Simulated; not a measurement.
# F16Na2Au2Cd2Cu2, r2SCAN: a self-consistent calculation at fixed positions

Program: an electronic-structure code (development build), plane waves with its own PAW datasets. The cell is a stack of two films. It was generated, and needn't be a real material.

## Input

Lengths are in Å, energies in eV and positions fractional. Keys for the starting density, mixing and convergence are left out.

```yaml
crystal:
  lattice:
    - [5.555802, -0.041068, 0.036378]
    - [2.733859, 5.748253, -0.138159]
    - [0.068162, -0.273175, 10.462504]
  atoms:
    - { symbol: F, position: [0.958012, 0.707119, 0.217746] }
    - { symbol: F, position: [0.463735, 0.681087, 0.277323] }
    - { symbol: F, position: [0.499487, 0.88537, 0.041027] }
    - { symbol: F, position: [0.202826, 0.514282, 0.462608] }
    - { symbol: F, position: [0.419706, 0.105598, 0.318193] }
    - { symbol: F, position: [0.949903, 0.005897, 0.412554] }
    - { symbol: F, position: [0.696402, 0.230446, 0.133881] }
    - { symbol: F, position: [0.16634, 0.302884, 0.087644] }
    - { symbol: Na, position: [0.136157, 0.973496, 0.179468] }
    - { symbol: Na, position: [0.757385, 0.767957, 0.446039] }
    - { symbol: Au, position: [0.811519, 0.599261, 0.048384] }
    - { symbol: Au, position: [0.434132, 0.417677, 0.308344] }
    - { symbol: Cd, position: [0.875573, 0.4777, 0.81319] }
    - { symbol: Cd, position: [0.459408, 0.309762, 0.608672] }
    - { symbol: Cu, position: [0.502499, 0.127884, 0.928252] }
    - { symbol: Cu, position: [0.144833, 0.939723, 0.724888] }
    - { symbol: F, position: [0.993366, 0.581304, 0.642688] }
    - { symbol: F, position: [0.013393, 0.802453, 0.855769] }
    - { symbol: F, position: [0.467006, 0.847785, 0.898174] }
    - { symbol: F, position: [0.462638, 0.61327, 0.70011] }
    - { symbol: F, position: [0.273688, 0.012926, 0.590666] }
    - { symbol: F, position: [0.289391, 0.213206, 0.796127] }
    - { symbol: F, position: [0.836239, 0.159434, 0.748177] }
    - { symbol: F, position: [0.556531, 0.378025, 0.965305] }
kpoints:
  mp_grid: { grid: [4, 3, 2], shift: [0.0, 0.5, 0.5] }
magnetization:
  spin_polarized: false
scf:
  occupations: { method: fermi_dirac }
  lower_state_search: "off"
hamiltonian:
  pseudopotentials: { kind: paw }
  xc: r2scan
basis:
  ecutwfc: 500
```

## Result

- Free energy: -72046.3713 eV per cell, -3001.9321 eV per atom (its zero depends on the PAW datasets)
- Energy extrapolated to zero smearing: -72046.2050 eV per cell
- Valence electrons: 246
- k-points at the start of the run: 12
- Spin: not polarised

Electrons near each atom are the smooth valence density's integral over a sphere (radii in Å: F 0.96, Na 1.40, Au 1.40, Cd 1.40, Cu 1.40). The spheres may overlap, only waves up to 11 Å⁻¹ are summed, and the values aren't ionic charges.

| Atom | Electrons |
|---|---|
| F 1 | 6.66 |
| F 2 | 6.82 |
| F 3 | 6.85 |
| F 4 | 6.72 |
| F 5 | 6.66 |
| F 6 | 6.61 |
| F 7 | 6.63 |
| F 8 | 6.66 |
| Na 9 | 8.31 |
| Na 10 | 8.23 |
| Au 11 | 17.85 |
| Au 12 | 18.12 |
| Cd 13 | 18.70 |
| Cd 14 | 18.47 |
| Cu 15 | 19.45 |
| Cu 16 | 19.67 |
| F 17 | 6.72 |
| F 18 | 6.67 |
| F 19 | 6.77 |
| F 20 | 6.72 |
| F 21 | 6.74 |
| F 22 | 6.80 |
| F 23 | 6.82 |
| F 24 | 6.72 |

Long-wave Fourier components of the smooth valence density, as its integral over the cell times exp(-iG·r), in electrons:

| h k l | d, Å | Re | Im |
|---|---|---|---|
| 0 0 1 | 10.451 | 20.5 | 27.5 |
| 0 1 0 | 5.762 | -7.77 | -11.7 |
| 0 0 2 | 5.225 | -21.3 | 4.46 |
| 0 1 -1 | 5.163 | -6.92 | -10.2 |
| 1 0 0 | 5.033 | -21.1 | -9.86 |
| 1 1 0 | 4.976 | -12.3 | 11.2 |
| 0 1 1 | 4.937 | 13.0 | 8.37 |
| 1 0 1 | 4.597 | 1.69 | 39.1 |
| 1 1 -1 | 4.513 | -41.3 | -22.1 |
| 1 0 -1 | 4.474 | -8.51 | 12.3 |
| 1 1 1 | 4.472 | -10.0 | -25.2 |
| 0 1 -2 | 3.977 | 1.44 | -5.12 |
| 0 1 2 | 3.772 | -3.97 | 1.95 |
| 1 0 2 | 3.689 | -31.3 | 8.72 |

This state isn't known to be the ground state.
